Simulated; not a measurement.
# CrS2, r2SCAN: a self-consistent calculation at fixed positions

Program: an electronic-structure code (development build), plane waves with its own PAW datasets. The cell is a crystal's, with a point defect. It was generated, and needn't be a real material.

## Input

Lengths are in Å, energies in eV and positions fractional. Keys for the starting density, mixing and convergence are left out.

```yaml
crystal:
  lattice:
    - [1.755544, 3.016647, -0.068071]
    - [-1.691338, 2.979577, -0.04252]
    - [-0.044507, -0.11122, 5.93856]
  atoms:
    - { symbol: Cr, position: [0.006898, 0.020219, 0.989746] }
    - { symbol: S, position: [0.361659, 0.341345, 0.220325] }
    - { symbol: S, position: [0.617633, 0.710304, 0.765525] }
kpoints:
  mp_grid: { grid: [6, 6, 3], shift: [0.0, 0.0, 0.5] }
magnetization:
  spin_polarized: false
scf:
  occupations: { method: fermi_dirac }
  lower_state_search: "off"
hamiltonian:
  pseudopotentials: { kind: paw }
  xc: r2scan
basis:
  ecutwfc: 500
```

## Result

- Free energy: -5195.1131 eV per cell, -1731.7044 eV per atom (its zero depends on the PAW datasets)
- Energy extrapolated to zero smearing: -5195.0430 eV per cell
- Valence electrons: 26
- k-points at the start of the run: 56
- Spin: not polarised

Electrons near each atom are the smooth valence density's integral over a sphere (radii in Å: Cr 1.40, S 1.32). The spheres may overlap, only waves up to 11 Å⁻¹ are summed, and the values aren't ionic charges.

| Atom | Electrons |
|---|---|
| Cr 1 | 13.40 |
| S 2 | 5.26 |
| S 3 | 5.29 |

Long-wave Fourier components of the smooth valence density, as the integral over the cell of the density times exp(-iG·r), in electrons:

| h k l | d, Å | Re | Im |
|---|---|---|---|
| 0 0 1 | 5.935 | 13.6 | 0.85 |
| 1 0 0 | 3.015 | 5.71 | -0.66 |
| 1 1 0 | 2.996 | 7.19 | -1.40 |
| 0 0 2 | 2.967 | 4.35 | 0.76 |
| 0 1 0 | 2.960 | 7.15 | -0.83 |
| 1 0 -1 | 2.722 | 11.2 | -0.89 |
| 1 1 -1 | 2.715 | 4.30 | -1.45 |
| 0 1 -1 | 2.655 | 11.7 | -2.32 |
| 1 0 1 | 2.655 | 5.19 | -0.21 |
| 0 1 1 | 2.643 | 4.59 | -0.06 |
| 1 1 1 | 2.636 | 11.8 | -1.08 |
| 1 0 -2 | 2.148 | 8.79 | -1.24 |
| 1 1 -2 | 2.148 | 6.87 | -2.11 |
| 0 1 -2 | 2.102 | 7.94 | -2.08 |

This state isn't known to be the ground state. Spin polarisation was switched off, and a magnetic state may lie much lower.
